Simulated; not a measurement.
# Er2As4Cu2, PBE +U: a self-consistent calculation at fixed positions

Program: an electronic-structure code (development build), plane waves with its own PAW datasets. The cell matches entry 8100827 of the Crystallography Open Database, at 0.993 times its volume per atom.

## Input

Lengths are in Å, energies in eV and positions fractional. Keys for the starting density, mixing and convergence are left out.

```yaml
crystal:
  lattice:
    - [3.85594513, 0.0, 0.0]
    - [0.0, 3.85594513, 0.0]
    - [0.0, 0.0, 9.77903601]
  atoms:
    - { symbol: Er, position: [0.25, 0.25, 0.23673] }
    - { symbol: Er, position: [0.75, 0.75, 0.76327] }
    - { symbol: As, position: [0.75, 0.25, 0.0] }
    - { symbol: As, position: [0.25, 0.75, 0.0] }
    - { symbol: As, position: [0.75, 0.75, 0.33681] }
    - { symbol: As, position: [0.25, 0.25, 0.66319] }
    - { symbol: Cu, position: [0.75, 0.25, 0.5] }
    - { symbol: Cu, position: [0.25, 0.75, 0.5] }
kpoints:
  mp_grid: { grid: [5, 5, 2], shift: [0.0, 0.0, 0.0] }
magnetization:
  spin_polarized: true
scf:
  occupations: { method: methfessel_paxton, width: 0.027 }
hamiltonian:
  pseudopotentials: { kind: paw }
  xc: pbe
  hubbard:
    projectors: all-electron-ortho-atomic
    sites: [{ species: Er, l: f, u: 7.29, j: 0.77 }]
basis:
  ecutwfc: 420
```

## Result

- Free energy: -56856.1410 eV per cell, -7107.0176 eV per atom (its zero depends on the PAW datasets)
- Energy extrapolated to zero smearing: -56856.1408 eV per cell
- Valence electrons: 142
- k-points at the start of the run: 26 (the crystal's symmetry wasn't imposed)
- Spin: collinear
- Total spin moment of the cell: about 6.0 μB

Electrons near each atom are the smooth valence density's integral over a sphere (radii in Å: Er 1.40, As 1.40, Cu 1.40). The spheres may overlap, only waves up to 11 Å⁻¹ are summed, and the values aren't ionic charges. The spin moments are the program's own, from other spheres that don't overlap.

| Atom | Electrons | Spin moment, μB |
|---|---|---|
| Er 1 | 19.88 | 3.02 |
| Er 2 | 19.88 | 3.02 |
| As 3 | 14.09 | -0.02 |
| As 4 | 14.09 | -0.02 |
| As 5 | 14.34 | -0.01 |
| As 6 | 14.34 | -0.01 |
| Cu 7 | 18.72 | 0.00 |
| Cu 8 | 18.72 | 0.00 |

Long-wave Fourier components of the smooth valence density, as its integral over the cell times exp(-iG·r), in electrons:

| h k l | d, Å | Re | Im |
|---|---|---|---|
| 0 0 1 | 9.779 | -19.6 | 0.00 |
| 0 0 2 | 4.889 | 11.7 | 0.00 |
| 0 1 1 | 3.587 | -12.6 | 0.00 |
| 0 1 -1 | 3.587 | 12.6 | 0.00 |
| 1 0 1 | 3.587 | -12.6 | 0.00 |
| 1 0 -1 | 3.587 | 12.6 | 0.00 |
| 0 0 3 | 3.260 | 4.56 | 0.00 |
| 0 1 2 | 3.028 | -22.8 | 0.00 |
| 0 1 -2 | 3.028 | 22.8 | 0.00 |
| 1 0 2 | 3.028 | -22.8 | 0.00 |
| 1 0 -2 | 3.028 | 22.8 | 0.00 |
| 1 1 0 | 2.727 | 1.06 | 0.00 |
| 1 -1 0 | 2.727 | -1.06 | 0.00 |
| 1 1 1 | 2.626 | -1.62 | 0.00 |

This state isn't known to be the ground state. An open f shell has many self-consistent states, and a run often ends in a higher one.
